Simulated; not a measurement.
# Ba2Zn2F8, a composed functional: a self-consistent calculation at fixed positions

Program: an electronic-structure code (development build), plane waves with its own PAW datasets. The cell matches entry 1000422 of the Crystallography Open Database, at 0.973 times its volume per atom.

## Input

Lengths are in Å, energies in eV and positions fractional. Keys for the starting density, mixing and convergence are left out.

```yaml
crystal:
  lattice:
    - [2.07302299, 7.18173679, 0.0]
    - [2.07302299, -7.18173679, 0.0]
    - [0.0, 0.0, -5.77204351]
  atoms:
    - { symbol: Ba, position: [0.85232, 0.14768, 0.53862] }
    - { symbol: Ba, position: [0.14768, 0.85232, 0.03862] }
    - { symbol: Zn, position: [0.41301, 0.58699, 0.0] }
    - { symbol: Zn, position: [0.58699, 0.41301, 0.5] }
    - { symbol: F, position: [0.302, 0.698, 0.8003] }
    - { symbol: F, position: [0.698, 0.302, 0.3003] }
    - { symbol: F, position: [0.3331, 0.6669, 0.2708] }
    - { symbol: F, position: [0.6669, 0.3331, 0.7708] }
    - { symbol: F, position: [0.4709, 0.5291, 0.6744] }
    - { symbol: F, position: [0.5291, 0.4709, 0.1744] }
    - { symbol: F, position: [0.9225, 0.0775, 0.9874] }
    - { symbol: F, position: [0.0775, 0.9225, 0.4874] }
kpoints:
  mp_grid: { grid: [5, 5, 3], shift: [0.5, 0.5, 0.5] }
magnetization:
  spin_polarized: false
scf:
  occupations: { method: fermi_dirac, width: 0.1061 }
  lower_state_search: "off"
hamiltonian:
  pseudopotentials: { kind: paw }
  xc: { exchange: r2scan, correlation: pbe }
basis:
  ecutwfc: 500
```

## Result

- Free energy: -25073.8181 eV per cell, -2089.4848 eV per atom (its zero depends on the PAW datasets)
- Energy extrapolated to zero smearing: -25073.8181 eV per cell
- Valence electrons: 100
- k-points at the start of the run: 18
- Spin: not polarised

Electrons near each atom are the smooth valence density's integral over a sphere (radii in Å: Ba 1.40, Zn 1.40, F 0.96). The spheres may overlap, only waves up to 11 Å⁻¹ are summed, and the values aren't ionic charges.

| Atom | Electrons |
|---|---|
| Ba 1 | 7.35 |
| Ba 2 | 7.35 |
| Zn 3 | 11.77 |
| Zn 4 | 11.77 |
| F 5 | 6.79 |
| F 6 | 6.79 |
| F 7 | 6.79 |
| F 8 | 6.79 |
| F 9 | 6.79 |
| F 10 | 6.79 |
| F 11 | 6.77 |
| F 12 | 6.77 |

Long-wave Fourier components of the smooth valence density, as its integral over the cell times exp(-iG·r), in electrons:

| h k l | d, Å | Re | Im |
|---|---|---|---|
| 1 -1 0 | 7.182 | 8.30 | 0.00 |
| 1 -1 1 | 4.499 | -4.05 | 16.0 |
| 1 -1 -1 | 4.499 | 4.05 | 16.0 |
| 0 1 0 | 3.983 | -21.3 | 0.00 |
| 1 0 0 | 3.983 | -21.3 | 0.00 |
| 2 -2 0 | 3.591 | -16.6 | 0.00 |
| 0 1 1 | 3.279 | -0.37 | 11.1 |
| 0 1 -1 | 3.279 | 0.37 | 11.1 |
| 1 0 1 | 3.279 | 0.37 | -11.1 |
| 1 0 -1 | 3.279 | -0.37 | -11.1 |
| 1 -2 0 | 3.134 | 6.61 | 0.00 |
| 2 -1 0 | 3.134 | 6.61 | 0.00 |
| 2 -2 1 | 3.049 | -5.96 | 22.4 |
| 2 -2 -1 | 3.049 | 5.96 | 22.4 |

This state isn't known to be the ground state.
